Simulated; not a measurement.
# PdHf, a composed functional: a self-consistent calculation at fixed positions

Program: an electronic-structure code (development build), plane waves with its own PAW datasets. The cell is a known structure type with other elements put in, at an estimated volume. It was generated, and needn't be a real material.

## Input

Lengths are in Å, energies in eV and positions fractional. Keys for the starting density, mixing and convergence are left out.

```yaml
crystal:
  lattice:
    - [3.248499, 0.0, 0.0]
    - [0.0, 3.248499, 0.0]
    - [0.0, 0.0, 3.248499]
  atoms:
    - { symbol: Pd, position: [0.5, 0.5, 0.5] }
    - { symbol: Hf, position: [0.0, 0.0, 0.0] }
kpoints:
  mp_grid: { grid: [4, 4, 4], shift: [0, 0, 0] }
magnetization:
  spin_polarized: false
scf:
  occupations: { method: fermi_dirac, width: 0.011 }
hamiltonian:
  pseudopotentials: { kind: paw }
  xc: { exchange: pbe, correlation: pbe, exx: { coeff: 0.339 } }
basis:
  ecutwfc: 420
```

## Result

The hybrid ran on the mesh above. Its free energy and density were then corrected to a 6×6×6 mesh, by adding the change that a PBE run showed between the two meshes.

- Free energy: -22695.1326 eV per cell, -11347.5663 eV per atom (its zero depends on the PAW datasets)
- Valence electrons: 44
- k-points at the start of the run: 10
- Spin: not polarised

Electrons near each atom are the smooth valence density's integral over a sphere (radii in Å: Pd 1.40, Hf 1.40). The spheres may overlap, only waves up to 11 Å⁻¹ are summed, and the values aren't ionic charges.

| Atom | Electrons |
|---|---|
| Pd 1 | 17.65 |
| Hf 2 | 23.94 |

Long-wave Fourier components of the smooth valence density, as its integral over the cell times exp(-iG·r), in electrons:

| h k l | d, Å | Re | Im |
|---|---|---|---|
| 0 0 1 | 3.248 | 5.78 | 0.00 |
| 0 1 0 | 3.248 | 5.78 | 0.00 |
| 1 0 0 | 3.248 | 5.78 | 0.00 |
| 0 1 1 | 2.297 | 22.9 | 0.00 |
| 0 1 -1 | 2.297 | 22.9 | 0.00 |
| 1 0 1 | 2.297 | 22.9 | 0.00 |
| 1 0 -1 | 2.297 | 22.9 | 0.00 |
| 1 1 0 | 2.297 | 22.9 | 0.00 |
| 1 -1 0 | 2.297 | 22.9 | 0.00 |
| 1 1 1 | 1.875 | 4.68 | 0.00 |
| 1 1 -1 | 1.875 | 4.68 | 0.00 |
| 1 -1 1 | 1.875 | 4.68 | 0.00 |
| 1 -1 -1 | 1.875 | 4.68 | 0.00 |
| 0 0 2 | 1.624 | 14.1 | 0.00 |

This state isn't known to be the ground state.
